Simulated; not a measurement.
# I8Ti2, PBE: a self-consistent calculation at fixed positions

Program: an electronic-structure code (development build), plane waves with its own PAW datasets. The cell matches entry 1535694 of the Crystallography Open Database, at 1.001 times its volume per atom.

## Input

Lengths are in Å, energies in eV and positions fractional. Keys for the starting density, mixing and convergence are left out.

```yaml
crystal:
  lattice:
    - [6.610474, 4.0384, 0.0]
    - [6.610474, -4.0384, 0.0]
    - [0.077827, 0.0, -6.860089]
  atoms:
    - { symbol: I, position: [0.25769, 0.99429, 0.6023] }
    - { symbol: I, position: [0.00571, 0.74231, 0.8977] }
    - { symbol: I, position: [0.74231, 0.00571, 0.3977] }
    - { symbol: I, position: [0.99429, 0.25769, 0.1023] }
    - { symbol: I, position: [0.49573, 0.27109, 0.92442] }
    - { symbol: I, position: [0.72891, 0.50427, 0.57558] }
    - { symbol: I, position: [0.50427, 0.72891, 0.07558] }
    - { symbol: I, position: [0.27109, 0.49573, 0.42442] }
    - { symbol: Ti, position: [0.3392, 0.6608, 0.75] }
    - { symbol: Ti, position: [0.6608, 0.3392, 0.25] }
kpoints:
  mp_grid: { grid: [3, 3, 3], shift: [0.5, 0.5, 0.5] }
magnetization:
  spin_polarized: false
scf:
  occupations: { method: fermi_dirac }
  lower_state_search: "off"
hamiltonian:
  pseudopotentials: { kind: paw }
  xc: pbe
basis:
  ecutwfc: 420
```

## Result

- Free energy: -65109.7336 eV per cell, -6510.9734 eV per atom (its zero depends on the PAW datasets)
- Energy extrapolated to zero smearing: -65109.7294 eV per cell
- Valence electrons: 160
- k-points at the start of the run: 10
- Spin: not polarised

Electrons near each atom are the smooth valence density's integral over a sphere (radii in Å: I 1.40, Ti 1.40). The spheres may overlap, only waves up to 11 Å⁻¹ are summed, and the values aren't ionic charges.

| Atom | Electrons |
|---|---|
| I 1 | 15.10 |
| I 2 | 15.10 |
| I 3 | 15.10 |
| I 4 | 15.10 |
| I 5 | 15.10 |
| I 6 | 15.10 |
| I 7 | 15.10 |
| I 8 | 15.10 |
| Ti 9 | 10.82 |
| Ti 10 | 10.82 |

Long-wave Fourier components of the smooth valence density, as its integral over the cell times exp(-iG·r), in electrons:

| h k l | d, Å | Re | Im |
|---|---|---|---|
| 0 1 0 | 6.892 | -16.7 | 0.00 |
| 1 0 0 | 6.892 | -16.7 | 0.00 |
| 1 1 0 | 6.610 | 26.6 | 0.00 |
| 0 1 1 | 4.877 | -22.9 | 0.00 |
| 1 0 1 | 4.877 | 22.9 | 0.00 |
| 0 1 -1 | 4.848 | 19.1 | 0.00 |
| 1 0 -1 | 4.848 | -19.1 | 0.00 |
| 1 -1 0 | 4.038 | -4.05 | 0.00 |
| 1 2 0 | 3.868 | -10.9 | 0.00 |
| 2 1 0 | 3.868 | -10.9 | 0.00 |
| 1 -1 1 | 3.480 | 33.2 | 0.00 |
| 1 -1 -1 | 3.480 | -33.2 | 0.00 |
| 0 2 0 | 3.446 | -6.15 | 0.00 |
| 2 0 0 | 3.446 | -6.15 | 0.00 |

This state isn't known to be the ground state.
